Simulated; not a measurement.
# Ca2Ti2Si2O10, a composed functional: a self-consistent calculation at fixed positions

Program: an electronic-structure code (development build), plane waves with its own PAW datasets. The cell matches entry 9000512 of the Crystallography Open Database, at 0.983 times its volume per atom.

## Input

Lengths are in Å, energies in eV and positions fractional. Keys for the starting density, mixing and convergence are left out.

```yaml
crystal:
  lattice:
    - [-7.03627039, 0.0, 0.0]
    - [-1.31455069, -4.34634111, 2.99746908]
    - [-1.31455069, 4.34634111, 2.99746908]
  atoms:
    - { symbol: Ca, position: [0.75, 0.8313, 0.6687] }
    - { symbol: Ca, position: [0.25, 0.1687, 0.3313] }
    - { symbol: Ti, position: [0.5, 0.5, 0.0] }
    - { symbol: Ti, position: [0.0, 0.5, 0.0] }
    - { symbol: Si, position: [0.25, 0.817, 0.683] }
    - { symbol: Si, position: [0.75, 0.183, 0.317] }
    - { symbol: O, position: [0.25, 0.4288, 0.0712] }
    - { symbol: O, position: [0.75, 0.5712, 0.9288] }
    - { symbol: O, position: [0.0898, 0.118, 0.7512] }
    - { symbol: O, position: [0.4102, 0.7488, 0.382] }
    - { symbol: O, position: [0.9102, 0.882, 0.2488] }
    - { symbol: O, position: [0.5898, 0.2512, 0.618] }
    - { symbol: O, position: [0.6184, 0.1874, 0.108] }
    - { symbol: O, position: [0.8816, 0.392, 0.3126] }
    - { symbol: O, position: [0.3816, 0.8126, 0.892] }
    - { symbol: O, position: [0.1184, 0.608, 0.6874] }
kpoints:
  mp_grid: { grid: [3, 4, 4], shift: [0.0, 0.5, 0.5] }
magnetization:
  spin_polarized: false
scf:
  occupations: { method: cold, width: 0.0569 }
  lower_state_search: "off"
hamiltonian:
  pseudopotentials: { kind: paw }
  xc: { exchange: { b88: 0.83, slater: 0.17 }, correlation: lda }
basis:
  ecutwfc: 420
```

## Result

- Free energy: -15736.3127 eV per cell, -983.5195 eV per atom (its zero depends on the PAW datasets)
- Energy extrapolated to zero smearing: -15736.3127 eV per cell
- Valence electrons: 112
- k-points at the start of the run: 16
- Spin: not polarised

Electrons near each atom are the smooth valence density's integral over a sphere (radii in Å: Ca 1.40, Ti 1.40, Si 1.40, O 0.95). The spheres may overlap, only waves up to 11 Å⁻¹ are summed, and the values aren't ionic charges.

| Atom | Electrons |
|---|---|
| Ca 1 | 8.54 |
| Ca 2 | 8.54 |
| Ti 3 | 12.02 |
| Ti 4 | 12.02 |
| Si 5 | 7.21 |
| Si 6 | 7.21 |
| O 7 | 5.82 |
| O 8 | 5.82 |
| O 9 | 5.88 |
| O 10 | 5.88 |
| O 11 | 5.88 |
| O 12 | 5.88 |
| O 13 | 5.89 |
| O 14 | 5.89 |
| O 15 | 5.89 |
| O 16 | 5.89 |

Long-wave Fourier components of the smooth valence density, as its integral over the cell times exp(-iG·r), in electrons:

| h k l | d, Å | Re | Im |
|---|---|---|---|
| 0 0 1 | 4.935 | 15.9 | 0.00 |
| 0 1 0 | 4.935 | -15.9 | 0.00 |
| 1 0 1 | 4.749 | -3.02 | 0.00 |
| 1 1 0 | 4.749 | -3.02 | 0.00 |
| 0 1 -1 | 4.346 | -10.1 | 0.00 |
| 1 1 -1 | 3.603 | -0.47 | 0.00 |
| 1 -1 1 | 3.603 | 0.47 | 0.00 |
| 1 0 -1 | 3.411 | -1.46 | 0.00 |
| 1 -1 0 | 3.411 | -1.46 | 0.00 |
| 2 0 1 | 3.231 | 27.8 | 0.00 |
| 2 1 0 | 3.231 | -27.8 | 0.00 |
| 2 0 0 | 3.222 | 0.95 | 0.00 |
| 0 1 1 | 2.998 | -29.2 | 0.00 |
| 2 1 1 | 2.835 | 7.09 | 0.00 |

This state isn't known to be the ground state.
